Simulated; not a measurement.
# Cs4F8O2Te2, PBE: a self-consistent calculation at fixed positions

Program: an electronic-structure code (development build), plane waves with its own PAW datasets. The cell is a known structure type with other elements put in, at an estimated volume, with no exact symmetry. It was generated, and needn't be a real material.

## Input

Lengths are in Å, energies in eV and positions fractional. Keys for the starting density, mixing and convergence are left out.

```yaml
crystal:
  lattice:
    - [6.76531428, 0.03879139, 0.00104387]
    - [3.34024308, -7.31000359, 0.10203736]
    - [-0.0011188, 0.0994454, -7.20047687]
  atoms:
    - { symbol: Cs, position: [0.566722, 0.870812, 0.746407] }
    - { symbol: Cs, position: [0.435913, 0.124794, 0.254705] }
    - { symbol: F, position: [0.113247, 0.214808, 0.955216] }
    - { symbol: F, position: [0.892414, 0.782279, 0.450047] }
    - { symbol: F, position: [0.327557, 0.794998, 0.053523] }
    - { symbol: F, position: [0.66904, 0.212334, 0.541172] }
    - { symbol: F, position: [0.896675, 0.783752, 0.054955] }
    - { symbol: F, position: [0.115702, 0.209838, 0.550752] }
    - { symbol: F, position: [0.663021, 0.219326, 0.947703] }
    - { symbol: F, position: [0.329109, 0.788884, 0.452232] }
    - { symbol: Cs, position: [0.246649, 0.512198, 0.753236] }
    - { symbol: Cs, position: [0.761311, 0.484046, 0.248217] }
    - { symbol: O, position: [0.774588, 0.449641, 0.74394] }
    - { symbol: O, position: [0.226372, 0.545421, 0.245285] }
    - { symbol: Te, position: [0.891792, 0.216914, 0.748195] }
    - { symbol: Te, position: [0.116128, 0.783905, 0.251525] }
kpoints:
  mp_grid: { grid: [3, 3, 3], shift: [0.5, 0.5, 0.0] }
magnetization:
  spin_polarized: false
scf:
  occupations: { method: gaussian, width: 0.2246 }
hamiltonian:
  pseudopotentials: { kind: paw }
  xc: pbe
basis:
  ecutwfc: 420
```

## Result

- Free energy: -44253.8395 eV per cell, -2765.8650 eV per atom (its zero depends on the PAW datasets)
- Energy extrapolated to zero smearing: -44253.8395 eV per cell
- Valence electrons: 136
- k-points at the start of the run: 14
- Spin: not polarised

Electrons near each atom are the smooth valence density's integral over a sphere (radii in Å: Cs 1.40, F 0.96, O 0.95, Te 1.40). The spheres may overlap, only waves up to 11 Å⁻¹ are summed, and the values aren't ionic charges.

| Atom | Electrons |
|---|---|
| Cs 1 | 6.70 |
| Cs 2 | 6.70 |
| F 3 | 6.69 |
| F 4 | 6.70 |
| F 5 | 6.71 |
| F 6 | 6.69 |
| F 7 | 6.71 |
| F 8 | 6.71 |
| F 9 | 6.69 |
| F 10 | 6.71 |
| Cs 11 | 6.69 |
| Cs 12 | 6.69 |
| O 13 | 5.82 |
| O 14 | 5.78 |
| Te 15 | 14.78 |
| Te 16 | 14.76 |

Long-wave Fourier components of the smooth valence density, as its integral over the cell times exp(-iG·r), in electrons:

| h k l | d, Å | Re | Im |
|---|---|---|---|
| 0 1 0 | 7.327 | 2.88 | -0.30 |
| 0 0 1 | 7.198 | -0.70 | -0.74 |
| 1 0 0 | 6.169 | 18.2 | -1.24 |
| 1 1 0 | 6.115 | 18.8 | -0.54 |
| 0 1 -1 | 5.207 | -34.7 | 0.26 |
| 0 1 1 | 5.065 | 33.3 | -0.48 |
| 1 0 1 | 4.710 | -21.5 | -1.00 |
| 1 1 -1 | 4.689 | -20.7 | 0.45 |
| 1 0 -1 | 4.659 | 21.8 | -0.54 |
| 1 1 1 | 4.633 | 20.5 | 0.01 |
| 1 -1 0 | 3.982 | -23.7 | -1.43 |
| 1 2 0 | 3.939 | -21.8 | -0.61 |
| 0 2 0 | 3.663 | -45.5 | 0.95 |
| 0 0 2 | 3.599 | -8.48 | -0.89 |

This state isn't known to be the ground state.
